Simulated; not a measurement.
# Fe2MnGa, a composed functional: a self-consistent calculation at fixed positions

Program: an electronic-structure code (development build), plane waves with its own PAW datasets. The cell is a known structure type with other elements put in, at an estimated volume. It was generated, and needn't be a real material.

## Input

Lengths are in Å, energies in eV and positions fractional. Keys for the starting density, mixing and convergence are left out.

```yaml
crystal:
  lattice:
    - [0.0, 2.924351, 2.924351]
    - [2.924351, 0.0, 2.924351]
    - [2.924351, 2.924351, 0.0]
  atoms:
    - { symbol: Fe, position: [0.25, 0.25, 0.25] }
    - { symbol: Fe, position: [0.75, 0.75, 0.75] }
    - { symbol: Mn, position: [0.0, 0.0, 0.0] }
    - { symbol: Ga, position: [0.5, 0.5, 0.5] }
kpoints:
  mp_grid: { grid: [3, 3, 3], shift: [0, 0, 0] }
magnetization:
  spin_polarized: false
scf:
  occupations: { method: fermi_dirac }
hamiltonian:
  pseudopotentials: { kind: paw }
  xc: { exchange: pbe, correlation: pbe, exx: { coeff: 0.282 } }
basis:
  ecutwfc: 420
```

## Result

The hybrid ran on the mesh above. Its free energy and density were then corrected to a 5×5×5 mesh, by adding the change that a PBE run showed between the two meshes.

- Free energy: -16633.2776 eV per cell, -4158.3194 eV per atom (its zero depends on the PAW datasets)
- Valence electrons: 60
- k-points at the start of the run: 4
- Spin: not polarised

Electrons near each atom are the smooth valence density's integral over a sphere (radii in Å: Fe 1.40, Mn 1.40, Ga 1.40). The spheres may overlap, only waves up to 11 Å⁻¹ are summed, and the values aren't ionic charges.

| Atom | Electrons |
|---|---|
| Fe 1 | 15.98 |
| Fe 2 | 15.98 |
| Mn 3 | 14.75 |
| Ga 4 | 12.45 |

Long-wave Fourier components of the smooth valence density, as its integral over the cell times exp(-iG·r), in electrons:

| h k l | d, Å | Re | Im |
|---|---|---|---|
| 0 0 1 | 3.377 | 1.44 | 0.00 |
| 0 1 0 | 3.377 | 1.44 | 0.00 |
| 1 0 0 | 3.377 | 1.44 | 0.00 |
| 1 1 1 | 3.377 | 1.44 | 0.00 |
| 0 1 1 | 2.924 | -3.39 | 0.00 |
| 1 0 1 | 2.924 | -3.39 | 0.00 |
| 1 1 0 | 2.924 | -3.39 | 0.00 |
| 0 1 -1 | 2.068 | 32.0 | 0.00 |
| 1 0 -1 | 2.068 | 32.0 | 0.00 |
| 1 1 2 | 2.068 | 32.0 | 0.00 |
| 1 -1 0 | 2.068 | 32.0 | 0.00 |
| 1 2 1 | 2.068 | 32.0 | 0.00 |
| 2 1 1 | 2.068 | 32.0 | 0.00 |
| 0 1 2 | 1.764 | 0.15 | 0.00 |

This state isn't known to be the ground state.
